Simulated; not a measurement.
# Nb2O6Sr2, r2SCAN +U: a self-consistent calculation at fixed positions

Program: an electronic-structure code (development build), plane waves with its own PAW datasets. The cell is a known structure type with other elements put in, at an estimated volume. It was generated, and needn't be a real material.

## Input

Lengths are in Å, energies in eV and positions fractional. Keys for the starting density, mixing and convergence are left out.

```yaml
crystal:
  lattice:
    - [4.08097869, 0.0, 0.0]
    - [0.0, 4.08097869, 0.0]
    - [0.0, 0.0, 8.16195739]
  symmetry: { detect: false, time_reversal: true }
  atoms:
    - { symbol: Nb, position: [0.0, 0.0, 0.0], spin: 1.0 }
    - { symbol: Nb, position: [0.0, 0.0, 0.5], spin: -1.0 }
    - { symbol: O, position: [0.5, 0.0, 0.0] }
    - { symbol: O, position: [0.5, 0.0, 0.5] }
    - { symbol: O, position: [0.0, 0.5, 0.0] }
    - { symbol: O, position: [0.0, 0.5, 0.5] }
    - { symbol: O, position: [0.0, 0.0, 0.25] }
    - { symbol: O, position: [0.0, 0.0, 0.75] }
    - { symbol: Sr, position: [0.5, 0.5, 0.25] }
    - { symbol: Sr, position: [0.5, 0.5, 0.75] }
kpoints:
  mp_grid: { grid: [5, 5, 3], shift: [0.5, 0.5, 0.0] }
magnetization:
  spin_polarized: true
scf:
  occupations: { method: fermi_dirac }
  lower_state_search: "off"
hamiltonian:
  pseudopotentials: { kind: paw }
  xc: r2scan
  hubbard:
    projectors: all-electron-ortho-atomic
    sites: [{ l: d, u_eff: 2.49, site: 0 }, { l: d, u_eff: 2.49, site: 1 }]
basis:
  ecutwfc: 500
```

## Result

- Free energy: -19658.8344 eV per cell, -1965.8834 eV per atom (its zero depends on the PAW datasets)
- Energy extrapolated to zero smearing: -19658.8143 eV per cell
- Valence electrons: 82
- k-points at the start of the run: 38
- Spin: collinear
- Total spin moment of the cell: about 0.0 μB

Electrons near each atom are the smooth valence density's integral over a sphere (radii in Å: Nb 1.40, O 0.95, Sr 1.40). The spheres may overlap, only waves up to 11 Å⁻¹ are summed, and the values aren't ionic charges. The spin moments are the program's own, from other spheres that don't overlap.

| Atom | Electrons | Spin moment, μB |
|---|---|---|
| Nb 1 | 11.81 | 0.42 |
| Nb 2 | 11.81 | -0.42 |
| O 3 | 5.78 | -0.04 |
| O 4 | 5.78 | 0.04 |
| O 5 | 5.78 | -0.04 |
| O 6 | 5.78 | 0.04 |
| O 7 | 5.78 | 0.00 |
| O 8 | 5.78 | 0.00 |
| Sr 9 | 7.97 | 0.00 |
| Sr 10 | 7.97 | 0.00 |

Long-wave Fourier components of the smooth valence density, as its integral over the cell times exp(-iG·r), in electrons:

| h k l | d, Å | Re | Im |
|---|---|---|---|
| 0 0 2 | 4.081 | 15.4 | 0.00 |
| 0 1 0 | 4.081 | 15.5 | 0.00 |
| 1 0 0 | 4.081 | 15.5 | 0.00 |
| 0 1 2 | 2.886 | 12.7 | 0.00 |
| 0 1 -2 | 2.886 | 12.7 | 0.00 |
| 1 0 2 | 2.886 | 12.7 | 0.00 |
| 1 0 -2 | 2.886 | 12.7 | 0.00 |
| 1 1 0 | 2.886 | 12.7 | 0.00 |
| 1 -1 0 | 2.886 | 12.7 | 0.00 |
| 1 1 1 | 2.721 | 0.02 | 0.00 |
| 1 1 -1 | 2.721 | 0.02 | 0.00 |
| 1 -1 1 | 2.721 | -0.02 | 0.00 |
| 1 -1 -1 | 2.721 | -0.02 | 0.00 |
| 1 1 2 | 2.356 | -19.1 | 0.00 |

This state isn't known to be the ground state.
